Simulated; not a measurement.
# Hf3N3Be2B, a composed functional: a self-consistent calculation at fixed positions

Program: an electronic-structure code (development build), plane waves with its own PAW datasets. The cell is a stack of two films. It was generated, and needn't be a real material.

## Input

Lengths are in Å, energies in eV and positions fractional. Keys for the starting density, mixing and convergence are left out.

```yaml
crystal:
  lattice:
    - [3.307731, -0.007794, 0.008004]
    - [1.660615, -2.883359, 0.008854]
    - [0.02732, -0.019123, 11.307237]
  atoms:
    - { symbol: Hf, position: [0.557859, 0.328743, 0.169706] }
    - { symbol: Hf, position: [0.839191, 0.703522, 0.397974] }
    - { symbol: Hf, position: [0.208305, 0.033643, 0.616118] }
    - { symbol: "N", position: [0.777503, 0.692291, 0.058099] }
    - { symbol: "N", position: [0.218155, 0.053279, 0.278447] }
    - { symbol: "N", position: [0.52801, 0.34698, 0.5207] }
    - { symbol: Be, position: [0.153388, 0.990087, 0.901917] }
    - { symbol: Be, position: [0.528194, 0.337727, 0.780212] }
    - { symbol: B, position: [0.882141, 0.638828, 0.856752] }
kpoints:
  mp_grid: { grid: [6, 6, 2], shift: [0.0, 0.0, 0.0] }
magnetization:
  spin_polarized: false
scf:
  occupations: { method: fermi_dirac }
  lower_state_search: "off"
hamiltonian:
  pseudopotentials: { kind: paw }
  xc: { exchange: { pbe: 0.39, b88: 0.61 }, correlation: pbe }
basis:
  ecutwfc: 420
```

## Result

- Free energy: -48730.6131 eV per cell, -5414.5126 eV per atom (its zero depends on the PAW datasets)
- Energy extrapolated to zero smearing: -48730.5769 eV per cell
- Valence electrons: 100
- k-points at the start of the run: 40
- Spin: not polarised

Electrons near each atom are the smooth valence density's integral over a sphere (radii in Å: Hf 1.40, N 1.02, Be 1.31, B 1.15). The spheres may overlap, only waves up to 11 Å⁻¹ are summed, and the values aren't ionic charges.

| Atom | Electrons |
|---|---|
| Hf 1 | 24.23 |
| Hf 2 | 24.20 |
| Hf 3 | 24.26 |
| N 4 | 4.75 |
| N 5 | 4.98 |
| N 6 | 4.98 |
| Be 7 | 2.09 |
| Be 8 | 2.26 |
| B 9 | 2.76 |

Long-wave Fourier components of the smooth valence density, as its integral over the cell times exp(-iG·r), in electrons:

| h k l | d, Å | Re | Im |
|---|---|---|---|
| 0 0 1 | 11.307 | -24.2 | -21.0 |
| 0 0 2 | 5.654 | -1.06 | -18.4 |
| 0 0 3 | 3.769 | -3.78 | 0.84 |
| 0 1 0 | 2.879 | 3.04 | -2.43 |
| 1 1 0 | 2.874 | -4.64 | -2.68 |
| 1 0 0 | 2.862 | -3.80 | 5.19 |
| 0 0 4 | 2.827 | -33.1 | 12.7 |
| 0 1 1 | 2.793 | -12.9 | 5.98 |
| 1 1 1 | 2.789 | 31.7 | 12.3 |
| 0 1 -1 | 2.788 | -11.1 | -28.0 |
| 1 1 -1 | 2.782 | -6.40 | 11.1 |
| 1 0 1 | 2.777 | 8.08 | 17.0 |
| 1 0 -1 | 2.773 | -35.0 | -3.52 |
| 0 1 2 | 2.569 | -28.4 | 0.49 |

This state isn't known to be the ground state.
